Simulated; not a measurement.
# Cr6Os2, a composed functional: a self-consistent calculation at fixed positions

Program: an electronic-structure code (development build), plane waves with its own PAW datasets. The cell matches entry 1525450 of the Crystallography Open Database, at 0.978 times its volume per atom.

## Input

Lengths are in Å, energies in eV and positions fractional. Keys for the starting density, mixing and convergence are left out.

```yaml
crystal:
  lattice:
    - [4.641737, 0.0, 0.0]
    - [0.0, 4.641737, 0.0]
    - [0.0, 0.0, 4.641737]
  atoms:
    - { symbol: Cr, position: [0.25, 0.0, 0.5] }
    - { symbol: Cr, position: [0.5, 0.75, 0.0] }
    - { symbol: Cr, position: [0.75, 0.0, 0.5] }
    - { symbol: Cr, position: [0.5, 0.25, 0.0] }
    - { symbol: Cr, position: [0.0, 0.5, 0.75] }
    - { symbol: Cr, position: [0.0, 0.5, 0.25] }
    - { symbol: Os, position: [0.0, 0.0, 0.0] }
    - { symbol: Os, position: [0.5, 0.5, 0.5] }
kpoints:
  mp_grid: { grid: [4, 4, 4], shift: [0.5, 0.5, 0.5] }
magnetization:
  spin_polarized: false
scf:
  occupations: { method: cold, width: 0.0137 }
  lower_state_search: "off"
hamiltonian:
  pseudopotentials: { kind: paw }
  xc: { exchange: r2scan, correlation: pbesol }
basis:
  ecutwfc: 500
```

## Result

- Free energy: -43137.1915 eV per cell, -5392.1489 eV per atom (its zero depends on the PAW datasets)
- Energy extrapolated to zero smearing: -43137.1908 eV per cell
- Valence electrons: 116
- k-points at the start of the run: 4
- Spin: not polarised

Electrons near each atom are the smooth valence density's integral over a sphere (radii in Å: Cr 1.40, Os 1.40). The spheres may overlap, only waves up to 11 Å⁻¹ are summed, and the values aren't ionic charges.

| Atom | Electrons |
|---|---|
| Cr 1 | 13.95 |
| Cr 2 | 13.95 |
| Cr 3 | 13.95 |
| Cr 4 | 13.95 |
| Cr 5 | 13.95 |
| Cr 6 | 13.95 |
| Os 7 | 15.24 |
| Os 8 | 15.24 |

Long-wave Fourier components of the smooth valence density, as its integral over the cell times exp(-iG·r), in electrons:

| h k l | d, Å | Re | Im |
|---|---|---|---|
| 0 1 1 | 3.282 | -0.08 | 0.00 |
| 0 1 -1 | 3.282 | -0.08 | 0.00 |
| 1 0 1 | 3.282 | -0.08 | 0.00 |
| 1 0 -1 | 3.282 | -0.08 | 0.00 |
| 1 1 0 | 3.282 | -0.08 | 0.00 |
| 1 -1 0 | 3.282 | -0.08 | 0.00 |
| 0 0 2 | 2.321 | 28.5 | 0.00 |
| 0 2 0 | 2.321 | 28.5 | 0.00 |
| 2 0 0 | 2.321 | 28.5 | 0.00 |
| 0 1 2 | 2.076 | 27.2 | 0.00 |
| 0 1 -2 | 2.076 | 27.2 | 0.00 |
| 0 2 1 | 2.076 | -27.2 | 0.00 |
| 0 2 -1 | 2.076 | -27.2 | 0.00 |
| 1 0 2 | 2.076 | -27.2 | 0.00 |

This state isn't known to be the ground state.
